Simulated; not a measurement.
# Sm4Bi4Hg, a composed functional: a self-consistent calculation at fixed positions

Program: an electronic-structure code (development build), plane waves with its own PAW datasets. The cell is a crystal's, with a point defect. It was generated, and needn't be a real material.

## Input

Lengths are in Å, energies in eV and positions fractional. Keys for the starting density, mixing and convergence are left out.

```yaml
crystal:
  lattice:
    - [-3.324522, 6.633505, 3.300851]
    - [3.303321, -3.324667, 6.596331]
    - [3.294182, 3.304371, -0.005578]
  atoms:
    - { symbol: Sm, position: [0.021876, 0.974232, 0.016696] }
    - { symbol: Sm, position: [0.965324, 0.498213, 0.604103] }
    - { symbol: Sm, position: [0.51045, 0.746827, 0.677413] }
    - { symbol: Sm, position: [0.523991, 0.261117, 0.178844] }
    - { symbol: Bi, position: [0.252701, 0.351525, 0.893908] }
    - { symbol: Bi, position: [0.256836, 0.894884, 0.334165] }
    - { symbol: Bi, position: [0.756559, 0.147342, 0.568793] }
    - { symbol: Bi, position: [0.731858, 0.617995, 0.171132] }
    - { symbol: Hg, position: [0.357195, 0.531961, 0.279425] }
kpoints:
  mp_grid: { grid: [3, 3, 4], shift: [0.5, 0.5, 0.5] }
magnetization:
  spin_polarized: false
scf:
  occupations: { method: fermi_dirac }
  lower_state_search: standard
hamiltonian:
  pseudopotentials: { kind: paw }
  xc: { exchange: r2scan, correlation: pbe }
basis:
  ecutwfc: 500
```

## Result

- Free energy: -96477.9577 eV per cell, -10719.7731 eV per atom (its zero depends on the PAW datasets)
- Energy extrapolated to zero smearing: -96477.6852 eV per cell
- Valence electrons: 144
- k-points at the start of the run: 18
- Spin: not polarised

Electrons near each atom are the smooth valence density's integral over a sphere (radii in Å: Sm 1.40, Bi 1.40, Hg 1.40). The spheres may overlap, only waves up to 11 Å⁻¹ are summed, and the values aren't ionic charges.

| Atom | Electrons |
|---|---|
| Sm 1 | 13.65 |
| Sm 2 | 13.67 |
| Sm 3 | 13.72 |
| Sm 4 | 13.76 |
| Bi 5 | 13.09 |
| Bi 6 | 13.05 |
| Bi 7 | 13.03 |
| Bi 8 | 13.18 |
| Hg 9 | 18.96 |

Long-wave Fourier components of the smooth valence density, as its integral over the cell times exp(-iG·r), in electrons:

| h k l | d, Å | Re | Im |
|---|---|---|---|
| 0 1 0 | 7.963 | -18.8 | 1.59 |
| 1 0 0 | 7.651 | -13.6 | -10.2 |
| 1 -1 0 | 6.084 | 9.52 | 6.43 |
| 1 1 0 | 5.083 | 15.7 | 2.58 |
| 1 0 1 | 4.464 | -7.23 | 8.17 |
| 0 0 1 | 4.462 | -2.44 | -17.6 |
| 1 -1 1 | 3.989 | 13.2 | -25.9 |
| 0 2 0 | 3.981 | 11.0 | -1.43 |
| 0 1 1 | 3.975 | 7.46 | -1.39 |
| 2 0 0 | 3.825 | -2.57 | 11.2 |
| 1 -2 0 | 3.821 | -2.05 | -19.7 |
| 0 1 -1 | 3.814 | -0.08 | -12.6 |
| 1 1 1 | 3.805 | 7.70 | -12.9 |
| 2 -1 0 | 3.716 | 4.06 | -22.6 |

This state isn't known to be the ground state.
